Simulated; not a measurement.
# PdS2O8Na2, PBE: a self-consistent calculation at fixed positions

Program: an electronic-structure code (development build), plane waves with its own PAW datasets. The cell is disordered. It was generated, and needn't be a real material.

## Input

Lengths are in Å, energies in eV and positions fractional. Keys for the starting density, mixing and convergence are left out.

```yaml
crystal:
  lattice:
    - [5.095667, -0.064999, 1.72938]
    - [0.739658, 6.277129, 1.224331]
    - [0.449295, 0.048429, 6.218404]
  atoms:
    - { symbol: Pd, position: [0.789761, 0.042857, 0.679699] }
    - { symbol: S, position: [0.983701, 0.459198, 0.488015] }
    - { symbol: S, position: [0.503675, 0.41586, 0.559371] }
    - { symbol: O, position: [0.105708, 0.301991, 0.792221] }
    - { symbol: O, position: [0.649946, 0.37266, 0.861911] }
    - { symbol: O, position: [0.407627, 0.218176, 0.156189] }
    - { symbol: O, position: [0.633552, 0.148277, 0.352406] }
    - { symbol: O, position: [0.832567, 0.131959, 0.029548] }
    - { symbol: O, position: [0.2493, 0.158736, 0.505488] }
    - { symbol: O, position: [0.821876, 0.403147, 0.167621] }
    - { symbol: O, position: [0.886747, 0.685704, 0.202428] }
    - { symbol: Na, position: [0.361624, 0.800417, 0.2663] }
    - { symbol: Na, position: [0.283814, 0.79032, 0.796089] }
kpoints:
  mp_grid: { grid: [4, 3, 3], shift: [0.5, 0.0, 0.0] }
magnetization:
  spin_polarized: false
scf:
  occupations: { method: fermi_dirac }
  lower_state_search: "off"
hamiltonian:
  pseudopotentials: { kind: paw }
  xc: pbe
basis:
  ecutwfc: 420
```

## Result

- Free energy: -16256.8385 eV per cell, -1250.5260 eV per atom (its zero depends on the PAW datasets)
- Energy extrapolated to zero smearing: -16256.6601 eV per cell
- Valence electrons: 96
- k-points at the start of the run: 18
- Spin: not polarised

Electrons near each atom are the smooth valence density's integral over a sphere (radii in Å: Pd 1.40, S 1.32, O 0.95, Na 1.40). The spheres may overlap, only waves up to 11 Å⁻¹ are summed, and the values aren't ionic charges.

| Atom | Electrons |
|---|---|
| Pd 1 | 16.92 |
| S 2 | 4.91 |
| S 3 | 4.99 |
| O 4 | 5.29 |
| O 5 | 5.27 |
| O 6 | 5.22 |
| O 7 | 5.27 |
| O 8 | 5.24 |
| O 9 | 5.32 |
| O 10 | 5.20 |
| O 11 | 5.32 |
| Na 12 | 8.16 |
| Na 13 | 8.16 |

Long-wave Fourier components of the smooth valence density, as its integral over the cell times exp(-iG·r), in electrons:

| h k l | d, Å | Re | Im |
|---|---|---|---|
| 0 1 0 | 6.277 | 9.88 | -18.5 |
| 0 0 1 | 5.672 | -5.09 | 4.82 |
| 1 0 0 | 4.940 | -0.68 | 11.4 |
| 1 0 1 | 4.675 | -0.72 | 9.38 |
| 0 1 1 | 4.585 | 1.09 | 11.1 |
| 1 1 1 | 4.202 | -0.23 | 8.95 |
| 1 1 0 | 4.057 | 12.1 | 3.80 |
| 0 1 -1 | 3.912 | -10.6 | -6.11 |
| 1 -1 0 | 3.728 | -16.5 | 4.29 |
| 1 -1 1 | 3.417 | -21.7 | 1.77 |
| 1 0 -1 | 3.188 | 3.56 | -3.39 |
| 0 2 0 | 3.138 | -9.89 | -1.76 |
| 1 0 2 | 2.979 | 14.0 | -6.12 |
| 1 1 2 | 2.953 | 3.50 | 4.71 |

This state isn't known to be the ground state.
